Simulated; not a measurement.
# K2Yb2Si2S8, PBE: a self-consistent calculation at fixed positions

Program: an electronic-structure code (development build), plane waves with its own PAW datasets. The cell is strained, with displaced atoms. It was generated, and needn't be a real material.

## Input

Lengths are in Å, energies in eV and positions fractional. Keys for the starting density, mixing and convergence are left out.

```yaml
crystal:
  lattice:
    - [6.419325, -0.092745, -0.001699]
    - [-0.096284, 6.498794, -0.058644]
    - [-2.706825, -0.033792, 8.212915]
  atoms:
    - { symbol: K, position: [0.200502, 0.205002, 0.048433] }
    - { symbol: K, position: [0.760654, 0.676084, 0.92597] }
    - { symbol: Yb, position: [0.269781, 0.18576, 0.533869] }
    - { symbol: Yb, position: [0.775125, 0.691869, 0.425431] }
    - { symbol: Si, position: [0.236733, 0.73418, 0.341987] }
    - { symbol: Si, position: [0.742009, 0.222676, 0.671775] }
    - { symbol: S, position: [0.006733, 0.453125, 0.299536] }
    - { symbol: S, position: [0.991754, 0.002534, 0.685814] }
    - { symbol: S, position: [0.97889, 0.916463, 0.269257] }
    - { symbol: S, position: [0.996991, 0.433046, 0.716744] }
    - { symbol: S, position: [0.562014, 0.222427, 0.832356] }
    - { symbol: S, position: [0.404649, 0.689048, 0.164742] }
    - { symbol: S, position: [0.426223, 0.763188, 0.56524] }
    - { symbol: S, position: [0.547119, 0.263734, 0.40707] }
kpoints:
  mp_grid: { grid: [3, 3, 3], shift: [0.5, 0.0, 0.0] }
magnetization:
  spin_polarized: false
scf:
  occupations: { method: fermi_dirac }
  lower_state_search: "off"
hamiltonian:
  pseudopotentials: { kind: paw }
  xc: pbe
basis:
  ecutwfc: 420
```

## Result

- Free energy: -39169.2933 eV per cell, -2797.8067 eV per atom (its zero depends on the PAW datasets)
- Energy extrapolated to zero smearing: -39169.0661 eV per cell
- Valence electrons: 122
- k-points at the start of the run: 14
- Spin: not polarised

Electrons near each atom are the smooth valence density's integral over a sphere (radii in Å: K 1.40, Yb 1.40, Si 1.40, S 1.32). The spheres may overlap, only waves up to 11 Å⁻¹ are summed, and the values aren't ionic charges.

| Atom | Electrons |
|---|---|
| K 1 | 7.83 |
| K 2 | 7.82 |
| Yb 3 | 22.12 |
| Yb 4 | 22.01 |
| Si 5 | 4.50 |
| Si 6 | 4.22 |
| S 7 | 5.41 |
| S 8 | 5.40 |
| S 9 | 5.59 |
| S 10 | 5.46 |
| S 11 | 5.47 |
| S 12 | 5.40 |
| S 13 | 5.59 |
| S 14 | 5.45 |

Long-wave Fourier components of the smooth valence density, as its integral over the cell times exp(-iG·r), in electrons:

| h k l | d, Å | Re | Im |
|---|---|---|---|
| 0 0 1 | 8.211 | -40.0 | -5.16 |
| 0 1 0 | 6.496 | -1.44 | -1.55 |
| 1 0 0 | 6.094 | 5.51 | -0.70 |
| 1 0 -1 | 5.849 | -0.73 | 4.77 |
| 0 1 -1 | 5.139 | -21.1 | -6.05 |
| 0 1 1 | 5.051 | 15.2 | 6.98 |
| 1 -1 0 | 4.520 | 35.9 | -20.9 |
| 1 -1 -1 | 4.389 | -17.0 | 20.3 |
| 1 1 0 | 4.372 | -38.0 | -13.1 |
| 1 1 -1 | 4.306 | 21.6 | 2.14 |
| 1 0 1 | 4.292 | 3.36 | -0.46 |
| 0 0 2 | 4.106 | 22.6 | 8.65 |
| 1 0 -2 | 4.043 | 21.2 | -9.08 |
| 1 -1 1 | 3.636 | -16.9 | 9.63 |

This state isn't known to be the ground state.
